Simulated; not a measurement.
# CaSnB2O6, PBEsol: a self-consistent calculation at fixed positions

Program: an electronic-structure code (development build), plane waves with its own PAW datasets. The cell is strained, with displaced atoms. It was generated, and needn't be a real material.

## Input

Lengths are in Å, energies in eV and positions fractional. Keys for the starting density, mixing and convergence are left out.

```yaml
crystal:
  lattice:
    - [2.404699, 4.121878, 0.019803]
    - [-2.389405, 4.113047, 0.024526]
    - [-2.399713, 1.396307, 5.274625]
  atoms:
    - { symbol: Ca, position: [0.001112, 0.015274, 0.007902] }
    - { symbol: Sn, position: [0.476584, 0.021525, 0.499719] }
    - { symbol: B, position: [0.246434, 0.491186, 0.731509] }
    - { symbol: B, position: [0.738545, 0.498578, 0.285219] }
    - { symbol: O, position: [0.503887, 0.222838, 0.712794] }
    - { symbol: O, position: [0.264268, 0.795477, 0.724736] }
    - { symbol: O, position: [0.938749, 0.553736, 0.720988] }
    - { symbol: O, position: [0.489429, 0.783242, 0.268554] }
    - { symbol: O, position: [0.734708, 0.199149, 0.263819] }
    - { symbol: O, position: [0.057085, 0.454878, 0.269388] }
kpoints:
  mp_grid: { grid: [5, 5, 4], shift: [0.5, 0.5, 0.5] }
magnetization:
  spin_polarized: false
scf:
  occupations: { method: fermi_dirac, width: 0.1043 }
  lower_state_search: "off"
hamiltonian:
  pseudopotentials: { kind: paw }
  xc: pbesol
basis:
  ecutwfc: 420
```

## Result

- Free energy: -11421.9878 eV per cell, -1142.1988 eV per atom (its zero depends on the PAW datasets)
- Energy extrapolated to zero smearing: -11421.9878 eV per cell
- Valence electrons: 66
- k-points at the start of the run: 50
- Spin: not polarised

Electrons near each atom are the smooth valence density's integral over a sphere (radii in Å: Ca 1.40, Sn 1.40, B 1.15, O 0.95). The spheres may overlap, only waves up to 11 Å⁻¹ are summed, and the values aren't ionic charges.

| Atom | Electrons |
|---|---|
| Ca 1 | 8.70 |
| Sn 2 | 13.10 |
| B 3 | 5.42 |
| B 4 | 5.32 |
| O 5 | 6.01 |
| O 6 | 5.85 |
| O 7 | 5.93 |
| O 8 | 6.02 |
| O 9 | 5.83 |
| O 10 | 5.90 |

Long-wave Fourier components of the smooth valence density, as the integral over the cell of the density times exp(-iG·r), in electrons:

| h k l | d, Å | Re | Im |
|---|---|---|---|
| 0 0 1 | 5.265 | -8.96 | -0.59 |
| 1 0 0 | 4.017 | -4.44 | -1.59 |
| 0 1 1 | 4.008 | -4.41 | 0.12 |
| 1 1 0 | 3.974 | -5.11 | -0.49 |
| 1 0 -1 | 3.668 | 7.33 | 1.53 |
| 1 1 1 | 3.667 | 8.15 | -1.36 |
| 0 1 0 | 3.654 | 7.99 | -1.66 |
| 0 1 2 | 2.866 | 18.8 | -2.39 |
| 1 0 1 | 2.866 | 20.7 | 1.13 |
| 1 1 -1 | 2.835 | 20.3 | -0.42 |
| 0 0 2 | 2.632 | -13.2 | -2.26 |
| 1 1 2 | 2.519 | 1.78 | -1.01 |
| 1 0 -2 | 2.509 | 0.61 | -0.98 |
| 0 1 -1 | 2.502 | 0.97 | 1.02 |

This state isn't known to be the ground state.
